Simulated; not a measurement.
# La2Rh2Ge2H2, PBE: a self-consistent calculation at fixed positions

Program: an electronic-structure code (development build), plane waves with its own PAW datasets. The cell is a known structure type with other elements put in, then strained and with its atoms displaced. It was generated, and needn't be a real material.

## Input

Lengths are in Å, energies in eV and positions fractional. Keys for the starting density, mixing and convergence are left out.

```yaml
crystal:
  lattice:
    - [4.117449, 0.18585, -0.08867]
    - [0.18585, 3.976956, 0.023734]
    - [-0.172033, 0.046047, 7.930114]
  atoms:
    - { symbol: La, position: [0.250789, 0.239355, 0.160461] }
    - { symbol: La, position: [0.739884, 0.75524, 0.844752] }
    - { symbol: Rh, position: [0.764496, 0.24771, 0.505377] }
    - { symbol: Rh, position: [0.25623, 0.744975, 0.498352] }
    - { symbol: Ge, position: [0.251374, 0.250254, 0.66417] }
    - { symbol: Ge, position: [0.739008, 0.747388, 0.343152] }
    - { symbol: H, position: [0.743458, 0.255614, 0.001126] }
    - { symbol: H, position: [0.24951, 0.753946, 0.995051] }
kpoints:
  mp_grid: { grid: [5, 5, 3], shift: [0.0, 0.5, 0.5] }
magnetization:
  spin_polarized: false
scf:
  occupations: { method: fermi_dirac }
  lower_state_search: "off"
hamiltonian:
  pseudopotentials: { kind: paw }
  xc: pbe
basis:
  ecutwfc: 420
```

## Result

- Free energy: -33933.4877 eV per cell, -4241.6860 eV per atom (its zero depends on the PAW datasets)
- Energy extrapolated to zero smearing: -33933.4236 eV per cell
- Valence electrons: 86
- k-points at the start of the run: 38
- Spin: not polarised

Electrons near each atom are the smooth valence density's integral over a sphere (radii in Å: La 1.40, Rh 1.40, Ge 1.40, H 0.66). The spheres may overlap, only waves up to 11 Å⁻¹ are summed, and the values aren't ionic charges.

| Atom | Electrons |
|---|---|
| La 1 | 8.24 |
| La 2 | 8.25 |
| Rh 3 | 16.62 |
| Rh 4 | 16.61 |
| Ge 5 | 13.52 |
| Ge 6 | 13.55 |
| H 7 | 0.69 |
| H 8 | 0.69 |

Long-wave Fourier components of the smooth valence density, as its integral over the cell times exp(-iG·r), in electrons:

| h k l | d, Å | Re | Im |
|---|---|---|---|
| 0 0 1 | 7.924 | -33.6 | 0.55 |
| 1 0 0 | 4.101 | -0.67 | -0.08 |
| 0 1 0 | 3.964 | 0.17 | 0.01 |
| 0 0 2 | 3.962 | 13.1 | 0.05 |
| 1 0 -1 | 3.710 | -9.05 | -0.53 |
| 1 0 1 | 3.579 | 8.31 | 0.10 |
| 0 1 1 | 3.566 | 10.4 | -0.28 |
| 0 1 -1 | 3.525 | -9.23 | -0.25 |
| 1 1 0 | 2.991 | -4.37 | -2.02 |
| 1 0 -2 | 2.914 | 24.0 | 1.78 |
| 0 1 2 | 2.823 | -24.5 | 0.75 |
| 1 1 -1 | 2.818 | -12.0 | 1.01 |
| 1 0 2 | 2.789 | -21.1 | 0.15 |
| 0 1 -2 | 2.782 | 23.6 | 1.22 |

This state isn't known to be the ground state.
